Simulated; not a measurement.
# Sr7O7, r2SCAN: a self-consistent calculation at fixed positions

Program: an electronic-structure code (development build), plane waves with its own PAW datasets. The cell is a slab in vacuum. It was generated, and needn't be a real material.

## Input

Lengths are in Å, energies in eV and positions fractional. Keys for the starting density, mixing and convergence are left out.

```yaml
crystal:
  lattice:
    - [3.610311, 0.0, 0.0]
    - [-1.788276, 3.154385, 0.0]
    - [0.0, 0.0, 27.803097]
  atoms:
    - { symbol: Sr, position: [0.729794, 0.214023, 0.078652] }
    - { symbol: Sr, position: [0.489769, 0.622868, 0.183051] }
    - { symbol: Sr, position: [0.173677, 0.984059, 0.297281] }
    - { symbol: Sr, position: [0.933085, 0.356661, 0.389978] }
    - { symbol: Sr, position: [0.585863, 0.667131, 0.501713] }
    - { symbol: Sr, position: [0.337674, 0.07036, 0.611731] }
    - { symbol: Sr, position: [0.046255, 0.451755, 0.715088] }
    - { symbol: O, position: [0.445673, 0.633029, 0.022467] }
    - { symbol: O, position: [0.149794, 0.923192, 0.135134] }
    - { symbol: O, position: [0.792495, 0.251949, 0.239968] }
    - { symbol: O, position: [0.536869, 0.654672, 0.342485] }
    - { symbol: O, position: [0.21484, 0.999159, 0.451187] }
    - { symbol: O, position: [0.913201, 0.322629, 0.551305] }
    - { symbol: O, position: [0.621716, 0.638288, 0.655586] }
kpoints:
  mp_grid: { grid: [6, 6, 1], shift: [0.0, 0.0, 0.0] }
magnetization:
  spin_polarized: false
scf:
  occupations: { method: fermi_dirac }
  lower_state_search: "off"
hamiltonian:
  pseudopotentials: { kind: paw }
  xc: r2scan
basis:
  ecutwfc: 500
```

## Result

- Free energy: -28881.6798 eV per cell, -2062.9771 eV per atom (its zero depends on the PAW datasets)
- Energy extrapolated to zero smearing: -28881.5611 eV per cell
- Valence electrons: 112
- k-points at the start of the run: 20
- Spin: not polarised

Electrons near each atom are the smooth valence density's integral over a sphere (radii in Å: Sr 1.40, O 0.95). The spheres may overlap, only waves up to 11 Å⁻¹ are summed, and the values aren't ionic charges.

| Atom | Electrons |
|---|---|
| Sr 1 | 8.12 |
| Sr 2 | 8.16 |
| Sr 3 | 8.21 |
| Sr 4 | 8.19 |
| Sr 5 | 8.18 |
| Sr 6 | 8.26 |
| Sr 7 | 8.09 |
| O 8 | 5.38 |
| O 9 | 5.69 |
| O 10 | 5.63 |
| O 11 | 5.76 |
| O 12 | 5.65 |
| O 13 | 5.66 |
| O 14 | 5.71 |

Long-wave Fourier components of the smooth valence density, as its integral over the cell times exp(-iG·r), in electrons:

| h k l | d, Å | Re | Im |
|---|---|---|---|
| 0 0 1 | 27.803 | -25.1 | -24.6 |
| 0 0 2 | 13.902 | -0.44 | -22.5 |
| 0 0 3 | 9.268 | 8.62 | -6.78 |
| 0 0 4 | 6.951 | -2.63 | -1.06 |
| 0 0 5 | 5.561 | -5.74 | -2.05 |
| 0 0 6 | 4.634 | 5.80 | -5.62 |
| 0 0 7 | 3.972 | -0.47 | -5.15 |
| 0 0 8 | 3.475 | 2.27 | -0.31 |
| 0 1 0 | 3.154 | -5.19 | 0.23 |
| 1 0 0 | 3.141 | -4.22 | 0.54 |
| 0 1 1 | 3.134 | 1.52 | -4.68 |
| 0 1 -1 | 3.134 | 0.26 | 8.76 |
| 1 -1 0 | 3.126 | -1.22 | 4.38 |
| 1 0 1 | 3.121 | -3.58 | 2.53 |

This state isn't known to be the ground state.
